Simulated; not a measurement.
# Zn12Y4, r2SCAN: a self-consistent calculation at fixed positions

Program: an electronic-structure code (development build), plane waves with its own PAW datasets. The cell is a slab in vacuum. It was generated, and needn't be a real material.

## Input

Lengths are in Å, energies in eV and positions fractional. Keys for the starting density, mixing and convergence are left out.

```yaml
crystal:
  lattice:
    - [10.332795, 0.0, 0.0]
    - [-0.026462, 6.836615, 0.0]
    - [0.0, 0.0, 19.35911972]
  atoms:
    - { symbol: Zn, position: [0.044506, 0.22517, 0.55844895] }
    - { symbol: Zn, position: [0.549451, 0.305219, 0.43950094] }
    - { symbol: Zn, position: [0.441372, 0.714714, 0.55547894] }
    - { symbol: Zn, position: [0.944589, 0.794738, 0.4411561] }
    - { symbol: Zn, position: [0.89188, 0.535222, 0.55835787] }
    - { symbol: Zn, position: [0.391588, 0.972521, 0.43906955] }
    - { symbol: Zn, position: [0.603883, 0.0442, 0.55754644] }
    - { symbol: Zn, position: [0.11025, 0.454092, 0.44520582] }
    - { symbol: "Y", position: [0.326826, 0.279014, 0.5569834] }
    - { symbol: "Y", position: [0.836898, 0.220949, 0.44325838] }
    - { symbol: "Y", position: [0.156099, 0.794685, 0.55862117] }
    - { symbol: "Y", position: [0.664048, 0.728765, 0.44437948] }
    - { symbol: Zn, position: [0.84619, 0.915738, 0.55496972] }
    - { symbol: Zn, position: [0.359834, 0.595378, 0.44431986] }
    - { symbol: Zn, position: [0.6418, 0.416378, 0.56093045] }
    - { symbol: Zn, position: [0.150351, 0.08662, 0.44397956] }
kpoints:
  mp_grid: { grid: [2, 3, 1], shift: [0.0, 0.5, 0.0] }
magnetization:
  spin_polarized: false
scf:
  occupations: { method: fermi_dirac }
  lower_state_search: "off"
hamiltonian:
  pseudopotentials: { kind: paw }
  xc: r2scan
efield:
  axis: 3
  dipole_correction: true
basis:
  ecutwfc: 500
```

## Result

- Free energy: -55341.2114 eV per cell, -3458.8257 eV per atom (its zero depends on the PAW datasets)
- Energy extrapolated to zero smearing: -55340.9209 eV per cell
- Valence electrons: 188
- k-points at the start of the run: 4
- Spin: not polarised

Electrons near each atom are the smooth valence density's integral over a sphere (radii in Å: Zn 1.40, Y 1.40). The spheres may overlap, only waves up to 11 Å⁻¹ are summed, and the values aren't ionic charges.

| Atom | Electrons |
|---|---|
| Zn 1 | 11.18 |
| Zn 2 | 11.11 |
| Zn 3 | 11.15 |
| Zn 4 | 11.14 |
| Zn 5 | 11.12 |
| Zn 6 | 11.10 |
| Zn 7 | 11.10 |
| Zn 8 | 11.10 |
| Y 9 | 8.73 |
| Y 10 | 8.72 |
| Y 11 | 8.72 |
| Y 12 | 8.74 |
| Zn 13 | 11.17 |
| Zn 14 | 11.17 |
| Zn 15 | 11.11 |
| Zn 16 | 11.19 |

Long-wave Fourier components of the smooth valence density, as its integral over the cell times exp(-iG·r), in electrons:

| h k l | d, Å | Re | Im |
|---|---|---|---|
| 0 0 1 | 19.359 | -174 | 0.13 |
| 1 0 0 | 10.333 | -0.40 | -0.07 |
| 0 0 2 | 9.680 | 134 | -0.20 |
| 1 0 1 | 9.116 | -5.81 | 0.95 |
| 1 0 -1 | 9.116 | 6.29 | -0.66 |
| 1 0 2 | 7.064 | 11.8 | -1.66 |
| 1 0 -2 | 7.064 | -11.4 | 1.01 |
| 0 1 0 | 6.837 | 0.37 | -1.34 |
| 0 0 3 | 6.453 | -78.6 | 0.19 |
| 0 1 1 | 6.446 | 0.07 | 0.28 |
| 0 1 -1 | 6.446 | -0.71 | 1.92 |
| 1 -1 0 | 5.712 | 4.09 | 0.62 |
| 1 1 0 | 5.691 | 2.28 | -1.73 |
| 0 1 2 | 5.584 | -0.46 | 0.86 |

This state isn't known to be the ground state.
